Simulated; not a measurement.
# I6C2H2, a composed functional: a self-consistent calculation at fixed positions

Program: an electronic-structure code (development build), plane waves with its own PAW datasets. The cell is a known structure type with other elements put in, at an estimated volume, with no exact symmetry. It was generated, and needn't be a real material.

## Input

Lengths are in Å, energies in eV and positions fractional. Keys for the starting density, mixing and convergence are left out.

```yaml
crystal:
  lattice:
    - [3.3853185, 5.77536656, -0.05961383]
    - [-3.53411819, 5.86127596, -0.05899406]
    - [-0.00068293, -0.07549677, 7.61170554]
  atoms:
    - { symbol: I, position: [0.352666, 0.686684, 0.99833] }
    - { symbol: I, position: [0.320875, 0.068429, 0.490033] }
    - { symbol: I, position: [0.94465, 0.361757, 0.020516] }
    - { symbol: I, position: [0.636686, 0.318699, 0.496876] }
    - { symbol: I, position: [0.699192, 0.947296, 0.013461] }
    - { symbol: I, position: [0.054166, 0.648433, 0.506281] }
    - { symbol: C, position: [0.679842, 0.66387, 0.079853] }
    - { symbol: C, position: [0.344789, 0.340888, 0.60127] }
    - { symbol: H, position: [0.687307, 0.637309, 0.258302] }
    - { symbol: H, position: [0.316234, 0.362883, 0.734583] }
kpoints:
  mp_grid: { grid: [3, 3, 3], shift: [0.5, 0.0, 0.0] }
magnetization:
  spin_polarized: false
scf:
  occupations: { method: cold, width: 0.1956 }
  lower_state_search: "off"
hamiltonian:
  pseudopotentials: { kind: paw }
  xc: { exchange: r2scan, correlation: pbe }
basis:
  ecutwfc: 500
```

## Result

- Free energy: -45696.8361 eV per cell, -4569.6836 eV per atom (its zero depends on the PAW datasets)
- Energy extrapolated to zero smearing: -45696.8361 eV per cell
- Valence electrons: 112
- k-points at the start of the run: 14
- Spin: not polarised

Electrons near each atom are the smooth valence density's integral over a sphere (radii in Å: I 1.40, C 1.06, H 0.66). The spheres may overlap, only waves up to 11 Å⁻¹ are summed, and the values aren't ionic charges.

| Atom | Electrons |
|---|---|
| I 1 | 15.09 |
| I 2 | 15.15 |
| I 3 | 15.21 |
| I 4 | 15.18 |
| I 5 | 15.15 |
| I 6 | 15.10 |
| C 7 | 3.83 |
| C 8 | 4.07 |
| H 9 | 0.62 |
| H 10 | 0.95 |

Long-wave Fourier components of the smooth valence density, as its integral over the cell times exp(-iG·r), in electrons:

| h k l | d, Å | Re | Im |
|---|---|---|---|
| 0 0 1 | 7.611 | -0.06 | -3.36 |
| 0 1 0 | 6.013 | -7.52 | -0.46 |
| 1 0 0 | 5.881 | -5.68 | 0.40 |
| 1 1 0 | 5.816 | -5.14 | 3.28 |
| 0 1 -1 | 4.741 | -1.55 | 19.2 |
| 0 1 1 | 4.695 | 2.12 | 16.7 |
| 1 0 -1 | 4.678 | -3.21 | 18.0 |
| 1 1 -1 | 4.667 | 6.96 | -19.3 |
| 1 0 1 | 4.630 | 7.92 | 16.6 |
| 1 1 1 | 4.577 | -4.59 | -15.6 |
| 0 0 2 | 3.805 | 71.7 | -9.10 |
| 1 -1 0 | 3.459 | -23.2 | -1.51 |
| 1 2 0 | 3.419 | -29.3 | 3.53 |
| 2 1 0 | 3.346 | -20.1 | -0.25 |

This state isn't known to be the ground state.
